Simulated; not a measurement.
# Cs4F4, r2SCAN: a self-consistent calculation at fixed positions

Program: an electronic-structure code (development build), plane waves with its own PAW datasets. The cell is strained, with displaced atoms. It was generated, and needn't be a real material.

## Input

Lengths are in Å, energies in eV and positions fractional. Keys for the starting density, mixing and convergence are left out.

```yaml
crystal:
  lattice:
    - [-2.966968, 6.014377, 2.88529]
    - [3.0779, -2.949072, 5.76528]
    - [3.008261, 2.998154, 0.059361]
  atoms:
    - { symbol: Cs, position: [0.009995, 0.006011, 0.051501] }
    - { symbol: Cs, position: [0.019749, 0.499295, 0.472594] }
    - { symbol: Cs, position: [0.487625, 0.738494, 0.771743] }
    - { symbol: Cs, position: [0.50286, 0.231142, 0.192883] }
    - { symbol: F, position: [0.26167, 0.395173, 0.832691] }
    - { symbol: F, position: [0.252463, 0.872451, 0.390465] }
    - { symbol: F, position: [0.74036, 0.076893, 0.640639] }
    - { symbol: F, position: [0.730673, 0.637354, 0.161381] }
kpoints:
  mp_grid: { grid: [3, 3, 5], shift: [0.0, 0.5, 0.5] }
magnetization:
  spin_polarized: false
scf:
  occupations: { method: fermi_dirac }
  lower_state_search: "off"
hamiltonian:
  pseudopotentials: { kind: paw }
  xc: r2scan
basis:
  ecutwfc: 500
```

## Result

- Free energy: -25993.4948 eV per cell, -3249.1869 eV per atom (its zero depends on the PAW datasets)
- Energy extrapolated to zero smearing: -25993.4948 eV per cell
- Valence electrons: 64
- k-points at the start of the run: 23
- Spin: not polarised

Electrons near each atom are the smooth valence density's integral over a sphere (radii in Å: Cs 1.40, F 0.96). The spheres may overlap, only waves up to 11 Å⁻¹ are summed, and the values aren't ionic charges.

| Atom | Electrons |
|---|---|
| Cs 1 | 6.71 |
| Cs 2 | 6.70 |
| Cs 3 | 6.74 |
| Cs 4 | 6.70 |
| F 5 | 6.72 |
| F 6 | 6.72 |
| F 7 | 6.71 |
| F 8 | 6.70 |

Long-wave Fourier components of the smooth valence density, as the integral over the cell of the density times exp(-iG·r), in electrons:

| h k l | d, Å | Re | Im |
|---|---|---|---|
| 0 1 0 | 7.004 | 1.31 | 2.59 |
| 1 0 0 | 6.807 | -1.98 | -1.74 |
| 1 -1 0 | 5.501 | 0.94 | 3.20 |
| 1 1 0 | 4.433 | -0.42 | 2.00 |
| 1 0 1 | 4.070 | -0.61 | -1.24 |
| 0 0 1 | 4.037 | -0.26 | -1.04 |
| 0 1 1 | 3.641 | 1.08 | -2.67 |
| 1 -1 1 | 3.577 | -3.48 | -1.58 |
| 0 2 0 | 3.502 | 3.94 | -0.82 |
| 1 1 1 | 3.463 | -8.98 | 0.10 |
| 1 -2 0 | 3.424 | -7.70 | -0.97 |
| 2 0 0 | 3.403 | -8.72 | -2.03 |
| 0 1 -1 | 3.370 | -8.29 | -1.30 |
| 2 -1 0 | 3.354 | -1.10 | 2.57 |

This state isn't known to be the ground state.
